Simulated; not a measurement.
# GeRbI3, a composed functional: a self-consistent calculation at fixed positions

Program: an electronic-structure code (development build), plane waves with its own PAW datasets. The cell is a slab in vacuum. It was generated, and needn't be a real material.

## Input

Lengths are in Å, energies in eV and positions fractional. Keys for the starting density, mixing and convergence are left out.

```yaml
crystal:
  lattice:
    - [5.94637, 0.0, 0.0]
    - [-0.1599, -5.954586, 0.0]
    - [0.0, 0.0, 13.06518]
  atoms:
    - { symbol: Ge, position: [0.007403, 0.001245, 0.339153] }
    - { symbol: Rb, position: [0.450986, 0.486205, 0.1159] }
    - { symbol: I, position: [0.529066, 0.063761, 0.347134] }
    - { symbol: I, position: [0.022268, 0.045327, 0.107989] }
    - { symbol: I, position: [0.006419, 0.479363, 0.328968] }
kpoints:
  mp_grid: { grid: [3, 3, 1], shift: [0.5, 0.5, 0.0] }
magnetization:
  spin_polarized: false
scf:
  occupations: { method: fermi_dirac }
  lower_state_search: "off"
hamiltonian:
  pseudopotentials: { kind: paw }
  xc: { exchange: { b88: 0.48, rpw86: 0.52 }, correlation: lda }
basis:
  ecutwfc: 420
```

## Result

- Free energy: -30525.7386 eV per cell, -6105.1477 eV per atom (its zero depends on the PAW datasets)
- Energy extrapolated to zero smearing: -30525.7385 eV per cell
- Valence electrons: 74
- k-points at the start of the run: 5
- Spin: not polarised

Electrons near each atom are the smooth valence density's integral over a sphere (radii in Å: Ge 1.40, Rb 1.40, I 1.40). The spheres may overlap, only waves up to 11 Å⁻¹ are summed, and the values aren't ionic charges.

| Atom | Electrons |
|---|---|
| Ge 1 | 12.41 |
| Rb 2 | 7.42 |
| I 3 | 15.11 |
| I 4 | 15.09 |
| I 5 | 15.14 |

Long-wave Fourier components of the smooth valence density, as the integral over the cell of the density times exp(-iG·r), in electrons:

| h k l | d, Å | Re | Im |
|---|---|---|---|
| 0 0 1 | 13.065 | -5.48 | -55.5 |
| 0 0 2 | 6.533 | -14.8 | 16.0 |
| 0 1 0 | 5.955 | 18.4 | -12.5 |
| 1 0 0 | 5.944 | 20.4 | -2.67 |
| 0 1 1 | 5.418 | -10.5 | -12.1 |
| 0 1 -1 | 5.418 | 7.88 | 13.1 |
| 1 0 1 | 5.411 | -0.14 | -19.8 |
| 1 0 -1 | 5.411 | 2.80 | 11.8 |
| 0 1 2 | 4.401 | 2.22 | 6.04 |
| 0 1 -2 | 4.401 | -2.04 | -2.26 |
| 1 0 2 | 4.396 | -10.4 | 1.00 |
| 1 0 -2 | 4.396 | -0.59 | -2.78 |
| 0 0 3 | 4.355 | 27.5 | -20.1 |
| 1 -1 0 | 4.264 | 4.17 | 2.09 |

This state isn't known to be the ground state.
